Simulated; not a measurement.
# VAs, PBE: a self-consistent calculation at fixed positions

Program: an electronic-structure code (development build), plane waves with its own PAW datasets. The cell is a known structure type with other elements put in, at an estimated volume. It was generated, and needn't be a real material.

## Input

Lengths are in Å, energies in eV and positions fractional. Keys for the starting density, mixing and convergence are left out.

```yaml
crystal:
  lattice:
    - [0.0, 2.57562474, 2.57562474]
    - [2.57562474, 0.0, 2.57562474]
    - [2.57562474, 2.57562474, 0.0]
  atoms:
    - { symbol: V, position: [0.0, 0.0, 0.0], spin: 2.0 }
    - { symbol: As, position: [0.5, 0.5, 0.5] }
kpoints:
  mp_grid: { grid: [6, 6, 6], shift: [0.0, 0.0, 0.0] }
magnetization:
  spin_polarized: true
scf:
  occupations: { method: fermi_dirac }
hamiltonian:
  pseudopotentials: { kind: paw }
  xc: pbe
basis:
  ecutwfc: 420
```

## Result

- Free energy: -7768.9432 eV per cell, -3884.4716 eV per atom (its zero depends on the PAW datasets)
- Energy extrapolated to zero smearing: -7768.9033 eV per cell
- Valence electrons: 28
- k-points at the start of the run: 16
- Spin: collinear
- Total spin moment of the cell: about 1.7 μB

Electrons near each atom are the smooth valence density's integral over a sphere (radii in Å: V 1.40, As 1.40). The spheres may overlap, only waves up to 11 Å⁻¹ are summed, and the values aren't ionic charges. The spin moments are the program's own, from other spheres that don't overlap.

| Atom | Electrons | Spin moment, μB |
|---|---|---|
| V 1 | 12.15 | 1.63 |
| As 2 | 14.32 | -0.10 |

Long-wave Fourier components of the smooth valence density, as the integral over the cell of the density times exp(-iG·r), in electrons:

| h k l | d, Å | Re | Im |
|---|---|---|---|
| 0 0 1 | 2.974 | -1.74 | 0.00 |
| 0 1 0 | 2.974 | -1.74 | 0.00 |
| 1 0 0 | 2.974 | -1.74 | 0.00 |
| 1 1 1 | 2.974 | -1.74 | 0.00 |
| 0 1 1 | 2.576 | 16.4 | 0.00 |
| 1 0 1 | 2.576 | 16.4 | 0.00 |
| 1 1 0 | 2.576 | 16.4 | 0.00 |
| 0 1 -1 | 1.821 | 11.6 | 0.00 |
| 1 0 -1 | 1.821 | 11.6 | 0.00 |
| 1 1 2 | 1.821 | 11.6 | 0.00 |
| 1 -1 0 | 1.821 | 11.6 | 0.00 |
| 1 2 1 | 1.821 | 11.6 | 0.00 |
| 2 1 1 | 1.821 | 11.6 | 0.00 |
| 0 1 2 | 1.553 | -1.26 | 0.00 |

This state isn't known to be the ground state.
